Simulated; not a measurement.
# Cs2MoCl6, PBE: a self-consistent calculation at fixed positions

Program: an electronic-structure code (development build), plane waves with its own PAW datasets. The cell is strained, with displaced atoms. It was generated, and needn't be a real material.

## Input

Lengths are in Å, energies in eV and positions fractional. Keys for the starting density, mixing and convergence are left out.

```yaml
crystal:
  lattice:
    - [-0.014907, 4.991852, 4.998419]
    - [4.997818, -0.000259, 4.983771]
    - [4.985279, 4.964665, 0.012279]
  atoms:
    - { symbol: Cs, position: [0.252998, 0.263744, 0.270833] }
    - { symbol: Cs, position: [0.752882, 0.749885, 0.754812] }
    - { symbol: Mo, position: [0.985302, 0.992157, 0.991609] }
    - { symbol: Cl, position: [0.229965, 0.769227, 0.226851] }
    - { symbol: Cl, position: [0.231069, 0.757356, 0.783042] }
    - { symbol: Cl, position: [0.769823, 0.217682, 0.782054] }
    - { symbol: Cl, position: [0.735386, 0.253419, 0.224144] }
    - { symbol: Cl, position: [0.264318, 0.219763, 0.772029] }
    - { symbol: Cl, position: [0.767774, 0.756479, 0.237561] }
kpoints:
  mp_grid: { grid: [3, 3, 3], shift: [0.5, 0.5, 0.5] }
magnetization:
  spin_polarized: false
scf:
  occupations: { method: gaussian, width: 0.0222 }
  lower_state_search: "off"
hamiltonian:
  pseudopotentials: { kind: paw }
  xc: pbe
basis:
  ecutwfc: 420
```

## Result

- Free energy: -22786.0097 eV per cell, -2531.7789 eV per atom (its zero depends on the PAW datasets)
- Energy extrapolated to zero smearing: -22786.0072 eV per cell
- Valence electrons: 74
- k-points at the start of the run: 14
- Spin: not polarised

Electrons near each atom are the smooth valence density's integral over a sphere (radii in Å: Cs 1.40, Mo 1.40, Cl 1.28). The spheres may overlap, only waves up to 11 Å⁻¹ are summed, and the values aren't ionic charges.

| Atom | Electrons |
|---|---|
| Cs 1 | 6.71 |
| Cs 2 | 6.70 |
| Mo 3 | 12.98 |
| Cl 4 | 6.27 |
| Cl 5 | 6.33 |
| Cl 6 | 6.41 |
| Cl 7 | 6.24 |
| Cl 8 | 6.22 |
| Cl 9 | 6.30 |

Long-wave Fourier components of the smooth valence density, as the integral over the cell of the density times exp(-iG·r), in electrons:

| h k l | d, Å | Re | Im |
|---|---|---|---|
| 1 0 0 | 5.781 | 13.2 | 0.95 |
| 0 1 0 | 5.758 | 14.3 | 0.72 |
| 1 1 1 | 5.758 | 16.4 | 1.93 |
| 0 0 1 | 5.739 | 16.3 | 0.42 |
| 0 1 1 | 4.999 | 10.5 | 3.79 |
| 1 1 0 | 4.985 | 10.2 | 3.79 |
| 1 0 1 | 4.978 | 10.4 | 2.48 |
| 1 -1 0 | 3.537 | 8.44 | -1.77 |
| 2 1 1 | 3.532 | 7.84 | 3.81 |
| 1 0 -1 | 3.531 | 8.40 | 0.63 |
| 1 2 1 | 3.529 | 7.88 | 0.91 |
| 1 1 2 | 3.518 | 8.54 | -0.38 |
| 0 1 -1 | 3.513 | 8.76 | -1.26 |
| 1 -1 -1 | 3.019 | 6.45 | -0.47 |

This state isn't known to be the ground state.
